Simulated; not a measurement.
# Ho2Cl2N4H4, PBE: a self-consistent calculation at fixed positions

Program: an electronic-structure code (development build), plane waves with its own PAW datasets. The cell is a known structure type with other elements put in, at an estimated volume. It was generated, and needn't be a real material.

## Input

Lengths are in Å, energies in eV and positions fractional. Keys for the starting density, mixing and convergence are left out.

```yaml
crystal:
  lattice:
    - [6.315858, 0.0, 0.0]
    - [0.0, 3.682133, 0.0]
    - [-1.97195, 0.0, 6.429491]
  atoms:
    - { symbol: Ho, position: [0.28667, 0.25, 0.11399] }
    - { symbol: Ho, position: [0.71333, 0.75, 0.88601] }
    - { symbol: Cl, position: [0.233, 0.75, 0.4283] }
    - { symbol: Cl, position: [0.767, 0.25, 0.5717] }
    - { symbol: "N", position: [0.1046, 0.75, 0.9101] }
    - { symbol: "N", position: [0.8954, 0.25, 0.0899] }
    - { symbol: H, position: [0.1276, 0.75, 0.7698] }
    - { symbol: H, position: [0.8724, 0.25, 0.2302] }
    - { symbol: "N", position: [0.5498, 0.75, 0.163] }
    - { symbol: "N", position: [0.4502, 0.25, 0.837] }
    - { symbol: H, position: [0.6611, 0.75, 0.303] }
    - { symbol: H, position: [0.3389, 0.25, 0.697] }
kpoints:
  mp_grid: { grid: [3, 5, 3], shift: [0.0, 0.5, 0.0] }
magnetization:
  spin_polarized: false
scf:
  occupations: { method: fermi_dirac }
  lower_state_search: "off"
hamiltonian:
  pseudopotentials: { kind: paw }
  xc: pbe
basis:
  ecutwfc: 420
```

## Result

- Free energy: -26396.5623 eV per cell, -2199.7135 eV per atom (its zero depends on the PAW datasets)
- Energy extrapolated to zero smearing: -26395.9992 eV per cell
- Valence electrons: 80
- k-points at the start of the run: 15
- Spin: not polarised

Electrons near each atom are the smooth valence density's integral over a sphere (radii in Å: Ho 1.40, Cl 1.28, N 1.02, H 0.66). The spheres may overlap, only waves up to 11 Å⁻¹ are summed, and the values aren't ionic charges.

| Atom | Electrons |
|---|---|
| Ho 1 | 18.93 |
| Ho 2 | 18.93 |
| Cl 3 | 6.17 |
| Cl 4 | 6.17 |
| N 5 | 4.90 |
| N 6 | 4.90 |
| H 7 | 1.00 |
| H 8 | 1.00 |
| N 9 | 4.89 |
| N 10 | 4.89 |
| H 11 | 1.00 |
| H 12 | 1.00 |

Long-wave Fourier components of the smooth valence density, as its integral over the cell times exp(-iG·r), in electrons:

| h k l | d, Å | Re | Im |
|---|---|---|---|
| 0 0 1 | 6.429 | 29.5 | 0.00 |
| 1 0 0 | 6.038 | -8.26 | 0.00 |
| 1 0 -1 | 5.233 | 14.5 | 0.00 |
| 1 0 1 | 3.871 | -21.8 | 0.00 |
| 1 0 -2 | 3.262 | 20.6 | 0.00 |
| 0 0 2 | 3.215 | 6.62 | 0.00 |
| 0 1 1 | 3.195 | -12.8 | 0.00 |
| 0 1 -1 | 3.195 | 12.8 | 0.00 |
| 1 1 0 | 3.144 | -17.6 | 0.00 |
| 1 -1 0 | 3.144 | 17.6 | 0.00 |
| 2 0 -1 | 3.106 | -15.2 | 0.00 |
| 2 0 0 | 3.019 | -24.4 | 0.00 |
| 1 1 -1 | 3.011 | -17.8 | 0.00 |
| 1 -1 -1 | 3.011 | 17.8 | 0.00 |

This state isn't known to be the ground state.
